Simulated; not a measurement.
# Fe4Yb2, PBE: a self-consistent calculation at fixed positions

Program: an electronic-structure code (development build), plane waves with its own PAW datasets. The cell is disordered. It was generated, and needn't be a real material.

## Input

Lengths are in Å, energies in eV and positions fractional. Keys for the starting density, mixing and convergence are left out.

```yaml
crystal:
  lattice:
    - [4.631867, 1.582431, -0.557128]
    - [0.436537, 5.270943, 0.028392]
    - [-0.27024, -0.394928, 4.469939]
  atoms:
    - { symbol: Fe, position: [0.950201, 0.597065, 0.412423], spin: 4.0 }
    - { symbol: Fe, position: [0.895509, 0.572025, 0.899262], spin: -4.0 }
    - { symbol: Fe, position: [0.402535, 0.61432, 0.68926], spin: 4.0 }
    - { symbol: Fe, position: [0.824626, 0.238343, 0.540894], spin: -4.0 }
    - { symbol: Yb, position: [0.17382, 0.900091, 0.169951], spin: 1.0 }
    - { symbol: Yb, position: [0.43291, 0.109707, 0.757112], spin: -1.0 }
kpoints:
  mp_grid: { grid: [4, 4, 4], shift: [0.0, 0.5, 0.0] }
magnetization:
  spin_polarized: true
scf:
  occupations: { method: cold, width: 0.1345 }
hamiltonian:
  pseudopotentials: { kind: paw }
  xc: pbe
basis:
  ecutwfc: 420
```

## Result

- Free energy: -45507.9453 eV per cell, -7584.6576 eV per atom (its zero depends on the PAW datasets)
- Energy extrapolated to zero smearing: -45507.9611 eV per cell
- Valence electrons: 112
- k-points at the start of the run: 32
- Spin: collinear
- Total spin moment of the cell: about -8.4 μB

Electrons near each atom are the smooth valence density's integral over a sphere (radii in Å: Fe 1.40, Yb 1.40). The spheres may overlap, only waves up to 11 Å⁻¹ are summed, and the values aren't ionic charges. The spin moments are the program's own, from other spheres that don't overlap.

| Atom | Electrons | Spin moment, μB |
|---|---|---|
| Fe 1 | 15.86 | -1.99 |
| Fe 2 | 15.93 | -1.97 |
| Fe 3 | 15.90 | -1.92 |
| Fe 4 | 15.70 | -2.36 |
| Yb 5 | 22.33 | -0.20 |
| Yb 6 | 22.31 | -0.21 |

Long-wave Fourier components of the smooth valence density, as its integral over the cell times exp(-iG·r), in electrons:

| h k l | d, Å | Re | Im |
|---|---|---|---|
| 0 1 0 | 4.854 | -1.39 | 8.41 |
| 1 0 0 | 4.449 | 9.81 | -8.85 |
| 0 0 1 | 4.407 | -8.44 | 19.4 |
| 1 1 0 | 4.191 | -1.57 | -8.89 |
| 1 0 -1 | 3.453 | 4.68 | 18.6 |
| 1 1 -1 | 3.345 | -2.51 | 13.8 |
| 0 1 -1 | 3.279 | -6.53 | 19.7 |
| 0 1 1 | 3.247 | 25.4 | 3.11 |
| 1 0 1 | 2.885 | -5.25 | -40.4 |
| 1 1 1 | 2.801 | -12.6 | -18.9 |
| 1 -1 0 | 2.784 | -27.4 | -31.7 |
| 1 2 0 | 2.597 | 12.2 | 1.62 |
| 1 -1 -1 | 2.475 | 16.5 | -12.5 |
| 0 2 0 | 2.427 | 8.11 | -28.5 |

This state isn't known to be the ground state.
